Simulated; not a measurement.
# Hg2W2O8, r2SCAN: a self-consistent calculation at fixed positions

Program: an electronic-structure code (development build), plane waves with its own PAW datasets. The cell is strained, with displaced atoms. It was generated, and needn't be a real material.

## Input

Lengths are in Å, energies in eV and positions fractional. Keys for the starting density, mixing and convergence are left out.

```yaml
crystal:
  lattice:
    - [0.034027, 6.363846, -0.024864]
    - [5.821206, -3.149776, -0.007598]
    - [2.09769, 0.031033, -4.753335]
  atoms:
    - { symbol: Hg, position: [0.516858, 0.518136, 0.998021] }
    - { symbol: Hg, position: [0.982196, 0.491611, 0.499961] }
    - { symbol: W, position: [0.170668, 0.990022, 0.747342] }
    - { symbol: W, position: [0.804407, 0.996736, 0.24124] }
    - { symbol: O, position: [0.175753, 0.190388, 0.959949] }
    - { symbol: O, position: [0.993426, 0.814054, 0.515566] }
    - { symbol: O, position: [0.820775, 0.80108, 0.044397] }
    - { symbol: O, position: [0.004843, 0.183563, 0.466986] }
    - { symbol: O, position: [0.469436, 0.22111, 0.508049] }
    - { symbol: O, position: [0.281246, 0.793805, 0.975715] }
    - { symbol: O, position: [0.518458, 0.777769, 0.47204] }
    - { symbol: O, position: [0.741922, 0.238077, 0.020382] }
kpoints:
  mp_grid: { grid: [4, 4, 4], shift: [0.5, 0.0, 0.5] }
magnetization:
  spin_polarized: false
scf:
  occupations: { method: fermi_dirac }
  lower_state_search: "off"
hamiltonian:
  pseudopotentials: { kind: paw }
  xc: r2scan
basis:
  ecutwfc: 500
```

## Result

- Free energy: -52997.1720 eV per cell, -4416.4310 eV per atom (its zero depends on the PAW datasets)
- Energy extrapolated to zero smearing: -52997.1720 eV per cell
- Valence electrons: 116
- k-points at the start of the run: 32
- Spin: not polarised

Electrons near each atom are the smooth valence density's integral over a sphere (radii in Å: Hg 1.40, W 1.40, O 0.95). The spheres may overlap, only waves up to 11 Å⁻¹ are summed, and the values aren't ionic charges.

| Atom | Electrons |
|---|---|
| Hg 1 | 18.39 |
| Hg 2 | 18.39 |
| W 3 | 13.07 |
| W 4 | 13.25 |
| O 5 | 5.69 |
| O 6 | 5.73 |
| O 7 | 5.79 |
| O 8 | 5.71 |
| O 9 | 5.66 |
| O 10 | 5.64 |
| O 11 | 5.72 |
| O 12 | 5.66 |

Long-wave Fourier components of the smooth valence density, as the integral over the cell of the density times exp(-iG·r), in electrons:

| h k l | d, Å | Re | Im |
|---|---|---|---|
| 1 0 0 | 5.481 | 12.4 | 4.08 |
| 1 -1 0 | 5.449 | 12.8 | -1.08 |
| 0 1 0 | 5.333 | 0.12 | 1.78 |
| 0 0 1 | 4.746 | 0.13 | -1.06 |
| 0 1 1 | 4.593 | 0.17 | 2.09 |
| 1 0 1 | 4.046 | -6.11 | 1.99 |
| 1 -1 -1 | 3.999 | 6.44 | 0.98 |
| 1 -1 1 | 3.268 | 38.8 | 1.47 |
| 1 0 -1 | 3.257 | -40.9 | -0.04 |
| 2 -1 0 | 3.182 | -27.4 | -2.20 |
| 1 1 1 | 3.180 | 41.2 | -0.14 |
| 1 -2 -1 | 3.145 | -40.1 | -1.20 |
| 1 1 0 | 3.113 | 8.64 | -6.00 |
| 1 -2 0 | 3.095 | 8.52 | -1.55 |

This state isn't known to be the ground state.
